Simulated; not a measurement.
# Zr2S2, PBE: a self-consistent calculation at fixed positions

Program: an electronic-structure code (development build), plane waves with its own PAW datasets. The cell is strained, with displaced atoms. It was generated, and needn't be a real material.

## Input

Lengths are in Å, energies in eV and positions fractional. Keys for the starting density, mixing and convergence are left out.

```yaml
crystal:
  lattice:
    - [3.49647, 0.02052, 0.002377]
    - [0.02052, 3.510293, -0.017636]
    - [0.004225, -0.031348, 6.183434]
  atoms:
    - { symbol: Zr, position: [0.967599, 0.489668, 0.176923] }
    - { symbol: Zr, position: [0.47216, 0.037984, 0.751387] }
    - { symbol: S, position: [0.965723, 0.495782, 0.661013] }
    - { symbol: S, position: [0.543717, 0.968987, 0.324579] }
kpoints:
  mp_grid: { grid: [5, 5, 3], shift: [0.0, 0.0, 0.0] }
magnetization:
  spin_polarized: false
scf:
  occupations: { method: fermi_dirac }
  lower_state_search: "off"
hamiltonian:
  pseudopotentials: { kind: paw }
  xc: pbe
basis:
  ecutwfc: 420
```

## Result

- Free energy: -10176.7590 eV per cell, -2544.1898 eV per atom (its zero depends on the PAW datasets)
- Energy extrapolated to zero smearing: -10176.7306 eV per cell
- Valence electrons: 36
- k-points at the start of the run: 38
- Spin: not polarised

Electrons near each atom are the smooth valence density's integral over a sphere (radii in Å: Zr 1.40, S 1.32). The spheres may overlap, only waves up to 11 Å⁻¹ are summed, and the values aren't ionic charges.

| Atom | Electrons |
|---|---|
| Zr 1 | 10.04 |
| Zr 2 | 10.16 |
| S 3 | 5.62 |
| S 4 | 5.57 |

Long-wave Fourier components of the smooth valence density, as its integral over the cell times exp(-iG·r), in electrons:

| h k l | d, Å | Re | Im |
|---|---|---|---|
| 0 0 1 | 6.183 | -0.33 | 0.81 |
| 0 1 0 | 3.510 | -0.22 | -1.57 |
| 1 0 0 | 3.496 | -0.04 | 1.85 |
| 0 0 2 | 3.092 | -12.7 | -5.01 |
| 0 1 -1 | 3.066 | -4.06 | -6.96 |
| 1 0 1 | 3.045 | 4.67 | -6.72 |
| 1 0 -1 | 3.042 | -0.02 | 6.47 |
| 0 1 1 | 3.039 | -0.73 | 6.13 |
| 1 1 0 | 2.492 | -12.4 | -1.19 |
| 1 -1 0 | 2.463 | -11.7 | -1.94 |
| 0 1 -2 | 2.332 | -1.21 | -4.87 |
| 1 0 2 | 2.318 | 2.42 | -5.90 |
| 1 1 -1 | 2.316 | 0.55 | 0.11 |
| 1 0 -2 | 2.314 | 1.16 | 5.44 |

This state isn't known to be the ground state.
